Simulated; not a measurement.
# C2B4Li4, a composed functional: a self-consistent calculation at fixed positions

Program: an electronic-structure code (development build), plane waves with its own PAW datasets. The cell is strained, with displaced atoms. It was generated, and needn't be a real material.

## Input

Lengths are in Å, energies in eV and positions fractional. Keys for the starting density, mixing and convergence are left out.

```yaml
crystal:
  lattice:
    - [4.248419, 0.013658, 0.015175]
    - [0.013658, 4.225531, 0.014945]
    - [0.026051, 0.025657, 7.251472]
  atoms:
    - { symbol: C, position: [0.998574, 0.508619, 0.230198] }
    - { symbol: C, position: [0.505023, 0.002144, 0.777015] }
    - { symbol: B, position: [0.239303, 0.504434, 0.044804] }
    - { symbol: B, position: [0.509344, 0.765011, 0.946952] }
    - { symbol: B, position: [0.767705, 0.475049, 0.039532] }
    - { symbol: B, position: [0.498593, 0.231528, 0.942972] }
    - { symbol: Li, position: [0.991157, 0.986383, 0.504819] }
    - { symbol: Li, position: [0.488588, 0.537739, 0.503493] }
    - { symbol: Li, position: [0.4977, 0.034881, 0.213653] }
    - { symbol: Li, position: [0.007062, 0.472302, 0.788311] }
kpoints:
  mp_grid: { grid: [3, 3, 2], shift: [0, 0, 0] }
magnetization:
  spin_polarized: false
scf:
  occupations: { method: methfessel_paxton, width: 0.0438 }
hamiltonian:
  pseudopotentials: { kind: paw }
  xc:
    exchange: pbe
    correlation: pbe
    exx: { coeff: 0.424, omega: 0.335 }
basis:
  ecutwfc: 420
```

## Result

The hybrid ran on the mesh above. Its free energy and density were then corrected to a 4×4×3 mesh, by adding the change that a PBE run showed between the two meshes.

- Free energy: -1938.8538 eV per cell, -193.8854 eV per atom (its zero depends on the PAW datasets)
- Valence electrons: 32
- k-points at the start of the run: 10
- Spin: not polarised

Electrons near each atom are the smooth valence density's integral over a sphere (radii in Å: C 1.06, B 1.15, Li 1.40). The spheres may overlap, only waves up to 11 Å⁻¹ are summed, and the values aren't ionic charges.

| Atom | Electrons |
|---|---|
| C 1 | 3.57 |
| C 2 | 3.81 |
| B 3 | 3.18 |
| B 4 | 3.30 |
| B 5 | 3.17 |
| B 6 | 3.44 |
| Li 7 | 2.40 |
| Li 8 | 2.33 |
| Li 9 | 2.78 |
| Li 10 | 2.88 |

Long-wave Fourier components of the smooth valence density, as its integral over the cell times exp(-iG·r), in electrons:

| h k l | d, Å | Re | Im |
|---|---|---|---|
| 0 0 1 | 7.251 | 7.29 | 0.49 |
| 1 0 0 | 4.248 | -3.69 | 0.07 |
| 0 1 0 | 4.225 | -3.44 | -0.32 |
| 1 0 1 | 3.677 | -3.27 | -2.91 |
| 0 1 1 | 3.662 | -2.98 | 1.81 |
| 1 0 -1 | 3.654 | -3.06 | 3.10 |
| 0 1 -1 | 3.640 | -3.10 | -3.87 |
| 0 0 2 | 3.626 | 0.62 | 0.66 |
| 1 1 0 | 3.006 | -5.02 | 0.35 |
| 1 -1 0 | 2.986 | -5.33 | 0.37 |
| 1 1 1 | 2.786 | -4.48 | 0.01 |
| 1 0 2 | 2.768 | -1.74 | -0.75 |
| 1 1 -1 | 2.767 | -5.64 | 0.19 |
| 1 -1 1 | 2.761 | -6.17 | -0.37 |

This state isn't known to be the ground state.
